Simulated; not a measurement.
# Cs2EuF6Li, r2SCAN +U: a self-consistent calculation at fixed positions

Program: an electronic-structure code (development build), plane waves with its own PAW datasets. The cell is a known structure type with other elements put in, at an estimated volume. It was generated, and needn't be a real material.

## Input

Lengths are in Å, energies in eV and positions fractional. Keys for the starting density, mixing and convergence are left out.

```yaml
crystal:
  lattice:
    - [0.0, 4.42377414, 4.42377414]
    - [4.42377414, 0.0, 4.42377414]
    - [4.42377414, 4.42377414, 0.0]
  atoms:
    - { symbol: Cs, position: [0.25, 0.25, 0.25] }
    - { symbol: Cs, position: [0.75, 0.75, 0.75] }
    - { symbol: Eu, position: [0.0, 0.0, 0.0] }
    - { symbol: F, position: [0.7658, 0.2342, 0.2342] }
    - { symbol: F, position: [0.2342, 0.7658, 0.2342] }
    - { symbol: F, position: [0.2342, 0.7658, 0.7658] }
    - { symbol: F, position: [0.7658, 0.2342, 0.7658] }
    - { symbol: F, position: [0.2342, 0.2342, 0.7658] }
    - { symbol: F, position: [0.7658, 0.7658, 0.2342] }
    - { symbol: Li, position: [0.5, 0.5, 0.5] }
kpoints:
  mp_grid: { grid: [4, 4, 4], shift: [0.0, 0.0, 0.0] }
magnetization:
  spin_polarized: true
scf:
  occupations: { method: gaussian, width: 0.1191 }
hamiltonian:
  pseudopotentials: { kind: paw }
  xc: r2scan
  hubbard:
    projectors: all-electron-ortho-atomic
    sites: [{ species: Eu, l: f, u_eff: 6.73 }]
total_charge: 2
basis:
  ecutwfc: 500
```

## Result

- Free energy: -25235.6325 eV per cell, -2523.5632 eV per atom (its zero depends on the PAW datasets)
- Energy extrapolated to zero smearing: -25235.6293 eV per cell
- Valence electrons: 78
- k-points at the start of the run: 36 (the crystal's symmetry wasn't imposed)
- Spin: collinear
- Total spin moment of the cell: about 4.0 μB

Electrons near each atom are the smooth valence density's integral over a sphere (radii in Å: Cs 1.40, Eu 1.40, F 0.96, Li 1.40). The spheres may overlap, only waves up to 11 Å⁻¹ are summed, and the values aren't ionic charges. The spin moments are the program's own, from other spheres that don't overlap.

| Atom | Electrons | Spin moment, μB |
|---|---|---|
| Cs 1 | 6.65 | 0.00 |
| Cs 2 | 6.65 | 0.00 |
| Eu 3 | 15.08 | 5.50 |
| F 4 | 6.64 | -0.28 |
| F 5 | 6.64 | -0.28 |
| F 6 | 6.64 | -0.28 |
| F 7 | 6.64 | -0.28 |
| F 8 | 6.64 | -0.28 |
| F 9 | 6.64 | -0.28 |
| Li 10 | 2.27 | -0.01 |

Eigenvalues of the Hubbard occupation matrices (spin up; spin down):

- Eu 3 4f: 0.06 0.88 0.88 1.00 1.00 1.00 1.00; 0.00 0.01 0.01 0.01 0.02 0.02 0.02

Long-wave Fourier components of the smooth valence density, as its integral over the cell times exp(-iG·r), in electrons:

| h k l | d, Å | Re | Im |
|---|---|---|---|
| 0 0 1 | 5.108 | 14.8 | 0.00 |
| 0 1 0 | 5.108 | 14.8 | 0.00 |
| 1 0 0 | 5.108 | 14.8 | 0.00 |
| 1 1 1 | 5.108 | 14.8 | 0.00 |
| 0 1 1 | 4.424 | 16.7 | 0.00 |
| 1 0 1 | 4.424 | 16.7 | 0.00 |
| 1 1 0 | 4.424 | 16.7 | 0.00 |
| 0 1 -1 | 3.128 | 7.35 | 0.00 |
| 1 0 -1 | 3.128 | 7.32 | 0.00 |
| 1 1 2 | 3.128 | 7.32 | 0.00 |
| 1 2 1 | 3.128 | 7.35 | 0.00 |
| 1 -1 0 | 3.128 | 7.35 | 0.00 |
| 2 1 1 | 3.128 | 7.32 | 0.00 |
| 0 1 2 | 2.668 | 5.77 | 0.00 |

This state isn't known to be the ground state.
